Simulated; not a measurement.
# Ho2Cs2Br6Ag2, PBE: a self-consistent calculation at fixed positions

Program: an electronic-structure code (development build), plane waves with its own PAW datasets. The cell is a known structure type with other elements put in, at an estimated volume. It was generated, and needn't be a real material.

## Input

Lengths are in Å, energies in eV and positions fractional. Keys for the starting density, mixing and convergence are left out.

```yaml
crystal:
  lattice:
    - [4.260151, 0.0, 0.0]
    - [2.130076, -8.161118, 0.0]
    - [0.0, 0.0, -11.247625]
  atoms:
    - { symbol: Ho, position: [0.0, 0.0, 0.0] }
    - { symbol: Ho, position: [0.0, 0.0, 0.5] }
    - { symbol: Cs, position: [0.74104, 0.51792, 0.75] }
    - { symbol: Cs, position: [0.25896, 0.48208, 0.25] }
    - { symbol: Br, position: [0.38157, 0.23686, 0.94264] }
    - { symbol: Br, position: [0.61843, 0.76314, 0.44264] }
    - { symbol: Br, position: [0.61843, 0.76314, 0.05736] }
    - { symbol: Br, position: [0.38157, 0.23686, 0.55736] }
    - { symbol: Br, position: [0.05452, 0.89096, 0.75] }
    - { symbol: Br, position: [0.94548, 0.10904, 0.25] }
    - { symbol: Ag, position: [0.45965, 0.0807, 0.75] }
    - { symbol: Ag, position: [0.54035, 0.9193, 0.25] }
kpoints:
  mp_grid: { grid: [5, 3, 2], shift: [0.5, 0.0, 0.5] }
magnetization:
  spin_polarized: false
scf:
  occupations: { method: gaussian, width: 0.0625 }
  lower_state_search: "off"
hamiltonian:
  pseudopotentials: { kind: paw }
  xc: pbe
basis:
  ecutwfc: 420
```

## Result

- Free energy: -65867.6491 eV per cell, -5488.9708 eV per atom (its zero depends on the PAW datasets)
- Energy extrapolated to zero smearing: -65867.5319 eV per cell
- Valence electrons: 140
- k-points at the start of the run: 8
- Spin: not polarised

Electrons near each atom are the smooth valence density's integral over a sphere (radii in Å: Ho 1.40, Cs 1.40, Br 1.40, Ag 1.40). The spheres may overlap, only waves up to 11 Å⁻¹ are summed, and the values aren't ionic charges.

| Atom | Electrons |
|---|---|
| Ho 1 | 19.05 |
| Ho 2 | 19.05 |
| Cs 3 | 6.69 |
| Cs 4 | 6.69 |
| Br 5 | 6.17 |
| Br 6 | 6.17 |
| Br 7 | 6.17 |
| Br 8 | 6.17 |
| Br 9 | 6.18 |
| Br 10 | 6.18 |
| Ag 11 | 18.19 |
| Ag 12 | 18.19 |

Long-wave Fourier components of the smooth valence density, as its integral over the cell times exp(-iG·r), in electrons:

| h k l | d, Å | Re | Im |
|---|---|---|---|
| 0 1 0 | 8.161 | 67.0 | 0.00 |
| 0 1 1 | 6.606 | 16.1 | 0.00 |
| 0 1 -1 | 6.606 | -16.1 | 0.00 |
| 0 0 2 | 5.624 | -4.28 | 0.00 |
| 0 1 2 | 4.631 | 10.8 | 0.00 |
| 0 1 -2 | 4.631 | 10.8 | 0.00 |
| 1 0 0 | 4.122 | -2.07 | 0.00 |
| 1 1 0 | 4.122 | -2.07 | 0.00 |
| 0 2 0 | 4.081 | 41.9 | 0.00 |
| 1 0 1 | 3.870 | 5.12 | 0.00 |
| 1 0 -1 | 3.870 | -5.12 | 0.00 |
| 1 1 1 | 3.870 | -5.12 | 0.00 |
| 1 1 -1 | 3.870 | 5.12 | 0.00 |
| 0 2 1 | 3.836 | 19.7 | 0.00 |

This state isn't known to be the ground state.
